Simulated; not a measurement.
# Ir6P6Ca3, r2SCAN: a self-consistent calculation at fixed positions

Program: an electronic-structure code (development build), plane waves with its own PAW datasets. The cell is disordered. It was generated, and needn't be a real material.

## Input

Lengths are in Å, energies in eV and positions fractional. Keys for the starting density, mixing and convergence are left out.

```yaml
crystal:
  lattice:
    - [6.048007, 0.644165, 1.298201]
    - [-0.457598, 7.757373, -1.487594]
    - [0.355331, -1.887402, 6.826526]
  atoms:
    - { symbol: Ir, position: [0.667874, 0.910116, 0.527352] }
    - { symbol: Ir, position: [0.447296, 0.115856, 0.965815] }
    - { symbol: Ir, position: [0.195819, 0.023109, 0.661086] }
    - { symbol: Ir, position: [0.95428, 0.210278, 0.505895] }
    - { symbol: Ir, position: [0.706597, 0.596135, 0.600173] }
    - { symbol: Ir, position: [0.63941, 0.054336, 0.245758] }
    - { symbol: P, position: [0.526525, 0.418176, 0.280343] }
    - { symbol: P, position: [0.138806, 0.407345, 0.22213] }
    - { symbol: P, position: [0.037227, 0.095623, 0.092098] }
    - { symbol: P, position: [0.23399, 0.834858, 0.087127] }
    - { symbol: P, position: [0.378655, 0.719717, 0.30996] }
    - { symbol: P, position: [0.834339, 0.931583, 0.836706] }
    - { symbol: Ca, position: [0.418274, 0.449138, 0.879384] }
    - { symbol: Ca, position: [0.86563, 0.558666, 0.052918] }
    - { symbol: Ca, position: [0.177061, 0.633976, 0.646871] }
kpoints:
  mp_grid: { grid: [3, 3, 3], shift: [0.0, 0.0, 0.0] }
magnetization:
  spin_polarized: false
scf:
  occupations: { method: fermi_dirac }
  lower_state_search: "off"
hamiltonian:
  pseudopotentials: { kind: paw }
  xc: r2scan
basis:
  ecutwfc: 500
```

## Result

- Free energy: -81708.1887 eV per cell, -5447.2126 eV per atom (its zero depends on the PAW datasets)
- Energy extrapolated to zero smearing: -81707.9809 eV per cell
- Valence electrons: 162
- k-points at the start of the run: 14
- Spin: not polarised

Electrons near each atom are the smooth valence density's integral over a sphere (radii in Å: Ir 1.40, P 1.39, Ca 1.40). The spheres may overlap, only waves up to 11 Å⁻¹ are summed, and the values aren't ionic charges.

| Atom | Electrons |
|---|---|
| Ir 1 | 15.75 |
| Ir 2 | 15.94 |
| Ir 3 | 15.75 |
| Ir 4 | 15.60 |
| Ir 5 | 15.74 |
| Ir 6 | 15.73 |
| P 7 | 4.53 |
| P 8 | 4.53 |
| P 9 | 4.79 |
| P 10 | 4.39 |
| P 11 | 4.55 |
| P 12 | 4.68 |
| Ca 13 | 8.56 |
| Ca 14 | 8.43 |
| Ca 15 | 8.62 |

Long-wave Fourier components of the smooth valence density, as the integral over the cell of the density times exp(-iG·r), in electrons:

| h k l | d, Å | Re | Im |
|---|---|---|---|
| 0 1 0 | 7.035 | 24.4 | -5.89 |
| 0 1 -1 | 6.262 | 4.46 | -7.35 |
| 0 0 1 | 6.148 | -18.6 | 10.3 |
| 1 0 0 | 6.020 | -11.7 | 12.2 |
| 1 0 1 | 4.970 | -1.70 | -12.3 |
| 1 1 0 | 4.872 | -14.7 | -4.85 |
| 1 -1 1 | 4.704 | 9.09 | -7.88 |
| 1 -1 0 | 4.324 | -0.57 | 2.65 |
| 1 1 -1 | 4.049 | -20.9 | 19.3 |
| 0 2 -1 | 3.924 | 1.95 | -8.58 |
| 1 0 -1 | 3.846 | -26.9 | -21.7 |
| 0 1 1 | 3.840 | -13.7 | -13.3 |
| 1 1 1 | 3.623 | 6.93 | 23.9 |
| 0 2 0 | 3.517 | 29.9 | -29.5 |

This state isn't known to be the ground state.
